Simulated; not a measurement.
# LaB6, a composed functional: a self-consistent calculation at fixed positions

Program: an electronic-structure code (development build), plane waves with its own PAW datasets. The cell is a known structure type with other elements put in, then strained and with its atoms displaced. It was generated, and needn't be a real material.

## Input

Lengths are in Å, energies in eV and positions fractional. Keys for the starting density, mixing and convergence are left out.

```yaml
crystal:
  lattice:
    - [4.345768, -0.078208, -0.078345]
    - [-0.078208, 4.080419, 0.107361]
    - [-0.078345, 0.107361, 4.022878]
  atoms:
    - { symbol: La, position: [0.504592, 0.486522, 0.495881] }
    - { symbol: B, position: [0.992704, 0.000794, 0.314978] }
    - { symbol: B, position: [0.998466, 0.987588, 0.730395] }
    - { symbol: B, position: [0.301364, 0.989012, 0.010957] }
    - { symbol: B, position: [0.702065, 0.001924, 0.996367] }
    - { symbol: B, position: [0.015309, 0.305721, 0.006079] }
    - { symbol: B, position: [0.990398, 0.701073, 0.986219] }
kpoints:
  mp_grid: { grid: [4, 5, 5], shift: [0.5, 0.0, 0.0] }
magnetization:
  spin_polarized: false
scf:
  occupations: { method: cold, width: 0.0405 }
  lower_state_search: "off"
hamiltonian:
  pseudopotentials: { kind: paw }
  xc: { exchange: slater, correlation: pbe }
basis:
  ecutwfc: 420
```

## Result

- Free energy: -6889.8821 eV per cell, -984.2689 eV per atom (its zero depends on the PAW datasets)
- Energy extrapolated to zero smearing: -6889.8821 eV per cell
- Valence electrons: 29
- k-points at the start of the run: 50
- Spin: not polarised

Electrons near each atom are the smooth valence density's integral over a sphere (radii in Å: La 1.40, B 1.15). The spheres may overlap, only waves up to 11 Å⁻¹ are summed, and the values aren't ionic charges.

| Atom | Electrons |
|---|---|
| La 1 | 8.19 |
| B 2 | 3.45 |
| B 3 | 3.90 |
| B 4 | 3.40 |
| B 5 | 3.44 |
| B 6 | 3.56 |
| B 7 | 3.76 |

Long-wave Fourier components of the smooth valence density, as its integral over the cell times exp(-iG·r), in electrons:

| h k l | d, Å | Re | Im |
|---|---|---|---|
| 1 0 0 | 4.341 | 0.64 | 0.25 |
| 0 1 0 | 4.074 | 0.60 | -0.22 |
| 0 0 1 | 4.017 | 0.82 | 0.02 |
| 1 -1 0 | 3.025 | 5.18 | -0.47 |
| 1 0 -1 | 3.003 | 5.28 | -0.54 |
| 0 1 1 | 2.938 | 4.57 | 0.59 |
| 1 1 0 | 2.919 | 4.66 | 0.45 |
| 1 0 1 | 2.897 | 4.77 | 0.18 |
| 0 1 -1 | 2.789 | 4.63 | 0.23 |
| 1 -1 -1 | 2.494 | -4.67 | 0.25 |
| 1 1 1 | 2.376 | -4.32 | -0.06 |
| 1 1 -1 | 2.347 | -3.67 | -0.16 |
| 1 -1 1 | 2.346 | -3.61 | 0.32 |
| 2 0 0 | 2.171 | 3.62 | -0.05 |

This state isn't known to be the ground state.
